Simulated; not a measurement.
# Mg4LaSr3, a composed functional: a self-consistent calculation at fixed positions

Program: an electronic-structure code (development build), plane waves with its own PAW datasets. The cell is a crystal's, with a point defect. It was generated, and needn't be a real material.

## Input

Lengths are in Å, energies in eV and positions fractional. Keys for the starting density, mixing and convergence are left out.

```yaml
crystal:
  lattice:
    - [8.046488, -0.056158, 0.039975]
    - [-0.056158, 8.027903, -0.003184]
    - [0.019987, -0.001592, 4.026807]
  atoms:
    - { symbol: Mg, position: [0.011079, 0.023976, 0.952103] }
    - { symbol: Mg, position: [0.00962, 0.537216, 0.05595] }
    - { symbol: Mg, position: [0.524132, 0.98263, 0.984763] }
    - { symbol: Mg, position: [0.488324, 0.51946, 0.959889] }
    - { symbol: La, position: [0.251992, 0.240737, 0.542588] }
    - { symbol: Sr, position: [0.213664, 0.732466, 0.492451] }
    - { symbol: Sr, position: [0.776949, 0.255218, 0.557009] }
    - { symbol: Sr, position: [0.746302, 0.765119, 0.536135] }
kpoints:
  mp_grid: { grid: [3, 3, 5], shift: [0.5, 0.0, 0.0] }
magnetization:
  spin_polarized: false
scf:
  occupations: { method: fermi_dirac, width: 0.1415 }
  lower_state_search: "off"
hamiltonian:
  pseudopotentials: { kind: paw }
  xc: { exchange: pbe, correlation: lyp }
basis:
  ecutwfc: 420
```

## Result

- Free energy: -24572.4886 eV per cell, -3071.5611 eV per atom (its zero depends on the PAW datasets)
- Energy extrapolated to zero smearing: -24572.2376 eV per cell
- Valence electrons: 81
- k-points at the start of the run: 23
- Spin: not polarised

Electrons near each atom are the smooth valence density's integral over a sphere (radii in Å: Mg 1.40, La 1.40, Sr 1.40). The spheres may overlap, only waves up to 11 Å⁻¹ are summed, and the values aren't ionic charges.

| Atom | Electrons |
|---|---|
| Mg 1 | 8.97 |
| Mg 2 | 8.97 |
| Mg 3 | 8.89 |
| Mg 4 | 8.89 |
| La 5 | 8.20 |
| Sr 6 | 8.11 |
| Sr 7 | 8.06 |
| Sr 8 | 8.09 |

Long-wave Fourier components of the smooth valence density, as its integral over the cell times exp(-iG·r), in electrons:

| h k l | d, Å | Re | Im |
|---|---|---|---|
| 1 0 0 | 8.046 | 3.24 | -1.04 |
| 0 1 0 | 8.027 | 0.30 | 2.24 |
| 1 -1 0 | 5.723 | 0.64 | 3.71 |
| 1 1 0 | 5.643 | -0.72 | 1.78 |
| 0 0 1 | 4.027 | 7.41 | 7.24 |
| 2 0 0 | 4.023 | 8.20 | -4.16 |
| 0 2 0 | 4.014 | 6.44 | -6.70 |
| 2 -1 0 | 3.617 | -5.08 | -5.64 |
| 1 0 1 | 3.615 | -4.42 | -3.29 |
| 1 -2 0 | 3.612 | 1.29 | 4.97 |
| 0 1 -1 | 3.600 | -2.53 | -2.26 |
| 0 1 1 | 3.598 | 3.43 | 5.43 |
| 1 0 -1 | 3.587 | -0.38 | 2.27 |
| 2 1 0 | 3.576 | 4.50 | -1.13 |

This state isn't known to be the ground state.
